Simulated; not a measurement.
# Si2Cs4F12, PBEsol: a self-consistent calculation at fixed positions

Program: an electronic-structure code (development build), plane waves with its own PAW datasets. The cell is a slab in vacuum. It was generated, and needn't be a real material.

## Input

Lengths are in Å, energies in eV and positions fractional. Keys for the starting density, mixing and convergence are left out.

```yaml
crystal:
  lattice:
    - [6.225263, 0.0, 0.0]
    - [3.24742, 5.129558, 0.0]
    - [0.0, 0.0, 19.075806]
  atoms:
    - { symbol: Si, position: [0.032038, 0.043706, 0.028184] }
    - { symbol: Si, position: [0.363325, 0.339195, 0.289456] }
    - { symbol: Cs, position: [0.367218, 0.357807, 0.091355] }
    - { symbol: Cs, position: [0.697051, 0.671318, 0.355306] }
    - { symbol: Cs, position: [0.032397, 0.007866, 0.223728] }
    - { symbol: Cs, position: [0.37495, 0.318424, 0.484718] }
    - { symbol: F, position: [0.311002, 0.883197, 0.083334] }
    - { symbol: F, position: [0.652367, 0.185506, 0.34271] }
    - { symbol: F, position: [0.503423, 0.479006, 0.234779] }
    - { symbol: F, position: [0.839949, 0.787543, 0.497628] }
    - { symbol: F, position: [0.081534, 0.48258, 0.235857] }
    - { symbol: F, position: [0.412816, 0.787648, 0.493849] }
    - { symbol: F, position: [0.89664, 0.886305, 0.083119] }
    - { symbol: F, position: [0.227832, 0.186533, 0.341416] }
    - { symbol: F, position: [0.896748, 0.304599, 0.081915] }
    - { symbol: F, position: [0.231087, 0.61096, 0.345041] }
    - { symbol: F, position: [0.507936, 0.063169, 0.234688] }
    - { symbol: F, position: [0.839668, 0.3647, 0.497499] }
kpoints:
  mp_grid: { grid: [4, 4, 1], shift: [0.0, 0.0, 0.0] }
magnetization:
  spin_polarized: false
scf:
  occupations: { method: gaussian, width: 0.0603 }
  lower_state_search: "off"
hamiltonian:
  pseudopotentials: { kind: paw }
  xc: pbesol
basis:
  ecutwfc: 420
```

## Result

- Free energy: -33202.2873 eV per cell, -1844.5715 eV per atom (its zero depends on the PAW datasets)
- Energy extrapolated to zero smearing: -33202.2692 eV per cell
- Valence electrons: 128
- k-points at the start of the run: 10
- Spin: not polarised

Electrons near each atom are the smooth valence density's integral over a sphere (radii in Å: Si 1.40, Cs 1.40, F 0.96). The spheres may overlap, only waves up to 11 Å⁻¹ are summed, and the values aren't ionic charges.

| Atom | Electrons |
|---|---|
| Si 1 | 4.37 |
| Si 2 | 5.74 |
| Cs 3 | 6.70 |
| Cs 4 | 6.71 |
| Cs 5 | 6.71 |
| Cs 6 | 6.67 |
| F 7 | 6.70 |
| F 8 | 6.71 |
| F 9 | 6.72 |
| F 10 | 6.43 |
| F 11 | 6.72 |
| F 12 | 6.42 |
| F 13 | 6.68 |
| F 14 | 6.71 |
| F 15 | 6.75 |
| F 16 | 6.73 |
| F 17 | 6.74 |
| F 18 | 6.40 |

Long-wave Fourier components of the smooth valence density, as its integral over the cell times exp(-iG·r), in electrons:

| h k l | d, Å | Re | Im |
|---|---|---|---|
| 0 0 1 | 19.076 | -15.0 | -74.5 |
| 0 0 2 | 9.538 | 4.48 | -1.90 |
| 0 0 3 | 6.359 | -5.98 | -10.6 |
| 1 1 0 | 5.384 | 1.05 | 6.76 |
| 1 0 0 | 5.260 | -3.47 | -7.20 |
| 1 1 1 | 5.181 | 21.1 | -0.91 |
| 1 1 -1 | 5.181 | 1.22 | -0.91 |
| 0 1 0 | 5.130 | -2.35 | -9.04 |
| 1 0 1 | 5.071 | 2.12 | -0.55 |
| 1 0 -1 | 5.071 | 20.7 | -9.82 |
| 0 1 1 | 4.954 | 1.52 | -1.29 |
| 0 1 -1 | 4.954 | 21.7 | -5.96 |
| 0 0 4 | 4.769 | 18.0 | -26.2 |
| 1 1 2 | 4.689 | -1.26 | -20.4 |

This state isn't known to be the ground state.
